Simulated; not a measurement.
# Cd2I2O2H2, PBE: a self-consistent calculation at fixed positions

Program: an electronic-structure code (development build), plane waves with its own PAW datasets. The cell is a known structure type with other elements put in, then strained and with its atoms displaced. It was generated, and needn't be a real material.

## Input

Lengths are in Å, energies in eV and positions fractional. Keys for the starting density, mixing and convergence are left out.

```yaml
crystal:
  lattice:
    - [1.94207, 3.296086, -0.003399]
    - [-1.911545, 3.278462, -0.017499]
    - [0.039564, -0.033856, 10.838853]
  atoms:
    - { symbol: Cd, position: [0.316769, 0.332042, 0.007971] }
    - { symbol: Cd, position: [0.682498, 0.647821, 0.509635] }
    - { symbol: I, position: [0.344711, 0.348762, 0.336876] }
    - { symbol: I, position: [0.663074, 0.675401, 0.827633] }
    - { symbol: O, position: [0.009347, 0.009461, 0.099507] }
    - { symbol: O, position: [0.011484, 0.992546, 0.598021] }
    - { symbol: H, position: [0.009529, 0.982628, 0.998318] }
    - { symbol: H, position: [0.01029, 0.990258, 0.496292] }
kpoints:
  mp_grid: { grid: [5, 5, 2], shift: [0.5, 0.5, 0.0] }
magnetization:
  spin_polarized: false
scf:
  occupations: { method: gaussian, width: 0.0344 }
  lower_state_search: "off"
hamiltonian:
  pseudopotentials: { kind: paw }
  xc: pbe
basis:
  ecutwfc: 420
```

## Result

- Free energy: -32700.0298 eV per cell, -4087.5037 eV per atom (its zero depends on the PAW datasets)
- Energy extrapolated to zero smearing: -32700.0298 eV per cell
- Valence electrons: 88
- k-points at the start of the run: 26
- Spin: not polarised

Electrons near each atom are the smooth valence density's integral over a sphere (radii in Å: Cd 1.40, I 1.40, O 0.95, H 0.66). The spheres may overlap, only waves up to 11 Å⁻¹ are summed, and the values aren't ionic charges.

| Atom | Electrons |
|---|---|
| Cd 1 | 18.65 |
| Cd 2 | 18.69 |
| I 3 | 15.17 |
| I 4 | 15.14 |
| O 5 | 5.63 |
| O 6 | 5.63 |
| H 7 | 0.83 |
| H 8 | 0.83 |

Long-wave Fourier components of the smooth valence density, as its integral over the cell times exp(-iG·r), in electrons:

| h k l | d, Å | Re | Im |
|---|---|---|---|
| 0 0 1 | 10.838 | -0.84 | 0.61 |
| 0 0 2 | 5.419 | 25.1 | 10.2 |
| 0 0 3 | 3.613 | -0.04 | -1.54 |
| 1 0 0 | 3.338 | -13.0 | -0.43 |
| 0 1 0 | 3.311 | -16.3 | -0.08 |
| 1 1 0 | 3.287 | -14.3 | -0.68 |
| 1 0 1 | 3.193 | -16.4 | -16.4 |
| 1 0 -1 | 3.187 | 17.4 | -16.6 |
| 0 1 -1 | 3.175 | 19.6 | -15.5 |
| 0 1 1 | 3.158 | -14.8 | -13.8 |
| 1 1 -1 | 3.151 | -19.6 | 15.4 |
| 1 1 1 | 3.140 | 15.0 | 11.7 |
| 1 0 2 | 2.846 | -1.48 | -17.2 |
| 1 0 -2 | 2.838 | -1.43 | 14.7 |

This state isn't known to be the ground state.
